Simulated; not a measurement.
# F7K2Au2, PBE: a self-consistent calculation at fixed positions

Program: an electronic-structure code (development build), plane waves with its own PAW datasets. The cell is a crystal's, with a point defect. It was generated, and needn't be a real material.

## Input

Lengths are in Å, energies in eV and positions fractional. Keys for the starting density, mixing and convergence are left out.

```yaml
crystal:
  lattice:
    - [0.075808, 6.019329, -0.14377]
    - [6.080389, 0.075808, 0.118537]
    - [2.965498, 3.184138, -5.946005]
  atoms:
    - { symbol: F, position: [0.783264, 0.27423, 0.770865] }
    - { symbol: F, position: [0.270241, 0.432977, 0.789762] }
    - { symbol: F, position: [0.929961, 0.772919, 0.784605] }
    - { symbol: F, position: [0.724155, 0.563218, 0.222576] }
    - { symbol: F, position: [0.228537, 0.729299, 0.225662] }
    - { symbol: F, position: [0.050772, 0.224011, 0.227308] }
    - { symbol: F, position: [0.564163, 0.067458, 0.240523] }
    - { symbol: K, position: [0.242498, 0.237016, 0.504467] }
    - { symbol: K, position: [0.750451, 0.722281, 0.523766] }
    - { symbol: Au, position: [0.498856, 0.975828, 0.002735] }
    - { symbol: Au, position: [0.029407, 0.474152, 0.997723] }
kpoints:
  mp_grid: { grid: [4, 4, 3], shift: [0.5, 0.5, 0.0] }
magnetization:
  spin_polarized: false
scf:
  occupations: { method: fermi_dirac }
  lower_state_search: "off"
hamiltonian:
  pseudopotentials: { kind: paw }
  xc: pbe
basis:
  ecutwfc: 420
```

## Result

- Free energy: -35029.2780 eV per cell, -3184.4798 eV per atom (its zero depends on the PAW datasets)
- Energy extrapolated to zero smearing: -35029.2088 eV per cell
- Valence electrons: 105
- k-points at the start of the run: 24
- Spin: not polarised

Electrons near each atom are the smooth valence density's integral over a sphere (radii in Å: F 0.96, K 1.40, Au 1.40). The spheres may overlap, only waves up to 11 Å⁻¹ are summed, and the values aren't ionic charges.

| Atom | Electrons |
|---|---|
| F 1 | 6.67 |
| F 2 | 6.96 |
| F 3 | 6.61 |
| F 4 | 6.65 |
| F 5 | 6.76 |
| F 6 | 6.74 |
| F 7 | 6.61 |
| K 8 | 7.82 |
| K 9 | 7.81 |
| Au 10 | 17.94 |
| Au 11 | 18.79 |

Long-wave Fourier components of the smooth valence density, as its integral over the cell times exp(-iG·r), in electrons:

| h k l | d, Å | Re | Im |
|---|---|---|---|
| 0 0 1 | 5.925 | 25.5 | -5.68 |
| 0 1 0 | 5.495 | -6.40 | -3.04 |
| 1 0 1 | 5.468 | -2.22 | 3.95 |
| 0 1 1 | 5.322 | 0.54 | -6.47 |
| 1 0 0 | 5.262 | 6.40 | 0.41 |
| 1 1 1 | 4.331 | -31.2 | 2.98 |
| 1 -1 0 | 4.218 | -20.9 | 6.00 |
| 1 -1 1 | 3.539 | -36.4 | 14.9 |
| 1 1 2 | 3.507 | -45.9 | -4.98 |
| 1 1 0 | 3.486 | -35.5 | 0.04 |
| 1 0 2 | 3.376 | -3.54 | -3.87 |
| 0 1 -1 | 3.373 | -2.81 | 6.13 |
| 1 -1 -1 | 3.342 | -34.6 | 0.21 |
| 0 1 2 | 3.254 | 6.06 | 0.58 |

This state isn't known to be the ground state.
